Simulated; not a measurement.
# Ni4Sn12Ge, PBE: a self-consistent calculation at fixed positions

Program: an electronic-structure code (development build), plane waves with its own PAW datasets. The cell is a crystal's, with a point defect. It was generated, and needn't be a real material.

## Input

Lengths are in Å, energies in eV and positions fractional. Keys for the starting density, mixing and convergence are left out.

```yaml
crystal:
  lattice:
    - [7.128382, 0.239627, 0.102193]
    - [0.239627, 7.397962, -0.082901]
    - [0.105877, -0.085889, 7.563043]
  atoms:
    - { symbol: Ni, position: [0.339577, 0.344251, 0.002321] }
    - { symbol: Ni, position: [0.169101, 0.858555, 0.498001] }
    - { symbol: Ni, position: [0.668839, 0.666127, 0.995715] }
    - { symbol: Ni, position: [0.838099, 0.159932, 0.495892] }
    - { symbol: Sn, position: [0.001444, 0.497961, 0.983739] }
    - { symbol: Sn, position: [0.972249, 0.505547, 0.511691] }
    - { symbol: Sn, position: [0.502352, 0.015449, 0.509381] }
    - { symbol: Sn, position: [0.491834, 0.005733, 0.000908] }
    - { symbol: Sn, position: [0.127598, 0.143343, 0.279118] }
    - { symbol: Sn, position: [0.345659, 0.632488, 0.774608] }
    - { symbol: Sn, position: [0.838141, 0.835117, 0.269757] }
    - { symbol: Sn, position: [0.663019, 0.334032, 0.750187] }
    - { symbol: Sn, position: [0.684722, 0.360506, 0.249943] }
    - { symbol: Sn, position: [0.832109, 0.844708, 0.718711] }
    - { symbol: Sn, position: [0.353443, 0.661782, 0.227719] }
    - { symbol: Sn, position: [0.158024, 0.158223, 0.742053] }
    - { symbol: Ge, position: [0.34583, 0.421267, 0.503637] }
kpoints:
  mp_grid: { grid: [3, 3, 3], shift: [0.0, 0.0, 0.5] }
magnetization:
  spin_polarized: false
scf:
  occupations: { method: fermi_dirac }
  lower_state_search: "off"
hamiltonian:
  pseudopotentials: { kind: paw }
  xc: pbe
basis:
  ecutwfc: 420
```

## Result

- Free energy: -99942.3082 eV per cell, -5878.9593 eV per atom (its zero depends on the PAW datasets)
- Energy extrapolated to zero smearing: -99942.1397 eV per cell
- Valence electrons: 254
- k-points at the start of the run: 14
- Spin: not polarised

Electrons near each atom are the smooth valence density's integral over a sphere (radii in Å: Ni 1.38, Sn 1.40, Ge 1.40). The spheres may overlap, only waves up to 11 Å⁻¹ are summed, and the values aren't ionic charges.

| Atom | Electrons |
|---|---|
| Ni 1 | 17.49 |
| Ni 2 | 17.44 |
| Ni 3 | 17.50 |
| Ni 4 | 17.68 |
| Sn 5 | 12.24 |
| Sn 6 | 12.27 |
| Sn 7 | 12.23 |
| Sn 8 | 12.14 |
| Sn 9 | 12.20 |
| Sn 10 | 12.25 |
| Sn 11 | 12.13 |
| Sn 12 | 12.21 |
| Sn 13 | 12.18 |
| Sn 14 | 12.14 |
| Sn 15 | 12.17 |
| Sn 16 | 12.15 |
| Ge 17 | 13.00 |

Long-wave Fourier components of the smooth valence density, as its integral over the cell times exp(-iG·r), in electrons:

| h k l | d, Å | Re | Im |
|---|---|---|---|
| 0 0 1 | 7.559 | -16.3 | 2.76 |
| 0 1 0 | 7.384 | -11.0 | -7.82 |
| 1 0 0 | 7.115 | -5.51 | -5.08 |
| 0 1 -1 | 5.347 | -34.2 | 11.7 |
| 1 1 0 | 5.302 | 1.90 | 5.89 |
| 1 0 1 | 5.259 | -29.6 | 2.02 |
| 0 1 1 | 5.220 | -28.1 | 6.82 |
| 1 0 -1 | 5.106 | -33.5 | 6.21 |
| 1 -1 0 | 4.961 | 13.2 | 4.52 |
| 1 1 1 | 4.351 | -47.5 | -13.8 |
| 1 1 -1 | 4.331 | -35.8 | -3.12 |
| 1 -1 1 | 4.219 | 26.4 | -0.26 |
| 1 -1 -1 | 4.080 | 26.8 | 0.83 |
| 0 0 2 | 3.780 | 34.4 | 1.80 |

This state isn't known to be the ground state.
